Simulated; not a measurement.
# Ca4Ga4Pt4, PBE: a self-consistent calculation at fixed positions

Program: an electronic-structure code (development build), plane waves with its own PAW datasets. The cell is strained, with displaced atoms. It was generated, and needn't be a real material.

## Input

Lengths are in Å, energies in eV and positions fractional. Keys for the starting density, mixing and convergence are left out.

```yaml
crystal:
  lattice:
    - [7.086191, 0.02262, -0.02934]
    - [0.013946, 4.387645, 0.037786]
    - [-0.031018, 0.064797, 7.649561]
  atoms:
    - { symbol: Ca, position: [0.004164, 0.264457, 0.704597] }
    - { symbol: Ca, position: [0.494189, 0.71955, 0.18829] }
    - { symbol: Ca, position: [0.487125, 0.200654, 0.821684] }
    - { symbol: Ca, position: [0.00826, 0.703192, 0.32296] }
    - { symbol: Ga, position: [0.155835, 0.249838, 0.088662] }
    - { symbol: Ga, position: [0.32271, 0.749786, 0.617443] }
    - { symbol: Ga, position: [0.6807, 0.264263, 0.393304] }
    - { symbol: Ga, position: [0.805331, 0.767192, 0.896842] }
    - { symbol: Pt, position: [0.313551, 0.209571, 0.419585] }
    - { symbol: Pt, position: [0.223281, 0.706605, 0.916168] }
    - { symbol: Pt, position: [0.734983, 0.20663, 0.096658] }
    - { symbol: Pt, position: [0.717702, 0.736302, 0.599331] }
kpoints:
  mp_grid: { grid: [3, 4, 3], shift: [0.0, 0.0, 0.0] }
magnetization:
  spin_polarized: false
scf:
  occupations: { method: fermi_dirac }
  lower_state_search: "off"
hamiltonian:
  pseudopotentials: { kind: paw }
  xc: pbe
basis:
  ecutwfc: 420
```

## Result

- Free energy: -72500.6527 eV per cell, -6041.7211 eV per atom (its zero depends on the PAW datasets)
- Energy extrapolated to zero smearing: -72500.5486 eV per cell
- Valence electrons: 164
- k-points at the start of the run: 19
- Spin: not polarised

Electrons near each atom are the smooth valence density's integral over a sphere (radii in Å: Ca 1.40, Ga 1.40, Pt 1.40). The spheres may overlap, only waves up to 11 Å⁻¹ are summed, and the values aren't ionic charges.

| Atom | Electrons |
|---|---|
| Ca 1 | 8.55 |
| Ca 2 | 8.63 |
| Ca 3 | 8.65 |
| Ca 4 | 8.50 |
| Ga 5 | 12.12 |
| Ga 6 | 12.27 |
| Ga 7 | 12.32 |
| Ga 8 | 12.23 |
| Pt 9 | 16.99 |
| Pt 10 | 17.13 |
| Pt 11 | 17.12 |
| Pt 12 | 17.04 |

Long-wave Fourier components of the smooth valence density, as the integral over the cell of the density times exp(-iG·r), in electrons:

| h k l | d, Å | Re | Im |
|---|---|---|---|
| 0 0 1 | 7.649 | 2.29 | 2.41 |
| 1 0 0 | 7.086 | -8.10 | 0.82 |
| 1 0 -1 | 5.220 | 9.66 | -3.02 |
| 1 0 1 | 5.177 | 14.9 | 1.97 |
| 0 1 0 | 4.387 | 0.59 | 0.29 |
| 0 1 1 | 3.834 | -27.1 | -1.00 |
| 0 0 2 | 3.824 | 13.9 | 0.46 |
| 0 1 -1 | 3.778 | 28.7 | 0.27 |
| 1 1 0 | 3.741 | -3.70 | 5.68 |
| 1 -1 0 | 3.719 | -5.21 | 0.39 |
| 2 0 0 | 3.543 | -42.6 | -4.49 |
| 1 0 -2 | 3.377 | -11.0 | -3.77 |
| 1 1 1 | 3.374 | 14.3 | 2.45 |
| 1 -1 -1 | 3.370 | -4.71 | 8.81 |

This state isn't known to be the ground state.
